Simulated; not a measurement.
# VLa, RPBE with spin-orbit coupling: a self-consistent calculation at fixed positions

Program: an electronic-structure code (development build), plane waves with its own PAW datasets. The cell is a known structure type with other elements put in, at an estimated volume. It was generated, and needn't be a real material.

## Input

Lengths are in Å, energies in eV and positions fractional. Keys for the starting density, mixing and convergence are left out.

```yaml
crystal:
  lattice:
    - [3.92025234, 0.0, 0.0]
    - [0.0, 3.92025234, 0.0]
    - [0.0, 0.0, 3.92025234]
  atoms:
    - { symbol: V, position: [0.5, 0.5, 0.5], spin: 2, spin_axis: [0.93928, -0.30575, 0.15577] }
    - { symbol: La, position: [0.0, 0.0, 0.0] }
kpoints:
  mp_grid: { grid: [5, 5, 5], shift: [0.0, 0.0, 0.0] }
magnetization:
  noncollinear: true
  spin_orbit: true
scf:
  occupations: { method: fermi_dirac }
hamiltonian:
  pseudopotentials: { kind: paw_fr }
  xc: rpbe
basis:
  ecutwfc: 420
```

## Result

- Free energy: -9180.9578 eV per cell, -4590.4789 eV per atom (its zero depends on the PAW datasets)
- Energy extrapolated to zero smearing: -9180.9118 eV per cell
- Valence electrons: 24
- k-points at the start of the run: 63
- Spin: spinor wavefunctions
- Total spin moment of the cell: about (3.1, -1.0, 0.5) μB

Electrons near each atom are the smooth valence density's integral over a sphere (radii in Å: V 1.40, La 1.40). The spheres may overlap, only waves up to 11 Å⁻¹ are summed, and the values aren't ionic charges. The spin moments are the program's own, under a smooth weight round each atom that overlaps its neighbours', so an atom can show some of a neighbour's spin and they needn't add up to the total.

| Atom | Electrons | Spin moment (x, y, z), μB |
|---|---|---|
| V 1 | 11.72 | 2.16, -0.70, 0.36 |
| La 2 | 8.21 | 0.10, -0.03, 0.02 |

Long-wave Fourier components of the smooth valence density, as its integral over the cell times exp(-iG·r), in electrons:

| h k l | d, Å | Re | Im |
|---|---|---|---|
| 0 0 1 | 3.920 | -4.00 | 0.00 |
| 0 1 0 | 3.920 | -4.00 | 0.00 |
| 1 0 0 | 3.920 | -4.00 | 0.00 |
| 0 1 1 | 2.772 | 11.2 | 0.00 |
| 0 1 -1 | 2.772 | 11.2 | 0.00 |
| 1 0 1 | 2.772 | 11.2 | 0.00 |
| 1 0 -1 | 2.772 | 11.2 | 0.00 |
| 1 1 0 | 2.772 | 11.2 | 0.00 |
| 1 -1 0 | 2.772 | 11.2 | 0.00 |
| 1 1 1 | 2.263 | -4.34 | 0.00 |
| 1 1 -1 | 2.263 | -4.34 | 0.00 |
| 1 -1 1 | 2.263 | -4.34 | 0.00 |
| 1 -1 -1 | 2.263 | -4.34 | 0.00 |
| 0 0 2 | 1.960 | 7.00 | 0.00 |

This state isn't known to be the ground state.
